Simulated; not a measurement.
# O8CsSrFe4, r2SCAN: a self-consistent calculation at fixed positions

Program: an electronic-structure code (development build), plane waves with its own PAW datasets. The cell is a known structure type with other elements put in, at an estimated volume. It was generated, and needn't be a real material.

## Input

Lengths are in Å, energies in eV and positions fractional. Keys for the starting density, mixing and convergence are left out.

```yaml
crystal:
  lattice:
    - [5.4867703, 0.0, 0.0]
    - [-2.74338565, 4.75168357, 0.0]
    - [0.0, 0.0, 8.1785052]
  atoms:
    - { symbol: O, position: [0.3333, 0.6667, 0.0] }
    - { symbol: O, position: [0.6667, 0.3333, 0.0] }
    - { symbol: Cs, position: [0.0, 0.0, 0.0] }
    - { symbol: O, position: [0.346, 0.0, 0.297] }
    - { symbol: O, position: [0.0, 0.346, 0.297] }
    - { symbol: O, position: [0.654, 0.654, 0.297] }
    - { symbol: O, position: [0.0, 0.654, 0.703] }
    - { symbol: O, position: [0.654, 0.0, 0.703] }
    - { symbol: O, position: [0.346, 0.346, 0.703] }
    - { symbol: Sr, position: [0.0, 0.0, 0.5] }
    - { symbol: Fe, position: [0.3333, 0.6667, 0.224] }
    - { symbol: Fe, position: [0.3333, 0.6667, 0.776] }
    - { symbol: Fe, position: [0.6667, 0.3333, 0.776] }
    - { symbol: Fe, position: [0.6667, 0.3333, 0.224] }
kpoints:
  mp_grid: { grid: [4, 4, 3], shift: [0.0, 0.0, 0.0] }
magnetization:
  spin_polarized: false
scf:
  occupations: { method: fermi_dirac, width: 0.1104 }
  lower_state_search: "off"
hamiltonian:
  pseudopotentials: { kind: paw }
  xc: r2scan
basis:
  ecutwfc: 500
```

## Result

- Free energy: -31730.5667 eV per cell, -2266.4691 eV per atom (its zero depends on the PAW datasets)
- Energy extrapolated to zero smearing: -31730.3539 eV per cell
- Valence electrons: 131
- k-points at the start of the run: 17
- Spin: not polarised

Electrons near each atom are the smooth valence density's integral over a sphere (radii in Å: O 0.95, Cs 1.40, Sr 1.40, Fe 1.40). The spheres may overlap, only waves up to 11 Å⁻¹ are summed, and the values aren't ionic charges.

| Atom | Electrons |
|---|---|
| O 1 | 5.65 |
| O 2 | 5.65 |
| Cs 3 | 6.76 |
| O 4 | 5.64 |
| O 5 | 5.64 |
| O 6 | 5.64 |
| O 7 | 5.64 |
| O 8 | 5.64 |
| O 9 | 5.64 |
| Sr 10 | 8.03 |
| Fe 11 | 16.40 |
| Fe 12 | 16.40 |
| Fe 13 | 16.40 |
| Fe 14 | 16.40 |

Long-wave Fourier components of the smooth valence density, as its integral over the cell times exp(-iG·r), in electrons:

| h k l | d, Å | Re | Im |
|---|---|---|---|
| 0 0 1 | 8.178 | 10.2 | 0.00 |
| 1 0 0 | 4.752 | -21.4 | 0.00 |
| 0 1 0 | 4.752 | -21.4 | 0.00 |
| 1 -1 0 | 4.752 | -21.5 | 0.00 |
| 1 0 1 | 4.109 | -10.4 | 0.00 |
| 1 0 -1 | 4.109 | -10.4 | 0.00 |
| 0 1 1 | 4.109 | -10.4 | 0.00 |
| 0 1 -1 | 4.109 | -10.4 | 0.00 |
| 1 -1 1 | 4.109 | -10.4 | 0.00 |
| 1 -1 -1 | 4.109 | -10.4 | 0.00 |
| 0 0 2 | 4.089 | -53.4 | 0.00 |
| 1 0 2 | 3.099 | 26.1 | 0.00 |
| 1 0 -2 | 3.099 | 26.1 | 0.00 |
| 0 1 2 | 3.099 | 26.1 | 0.00 |

This state isn't known to be the ground state.
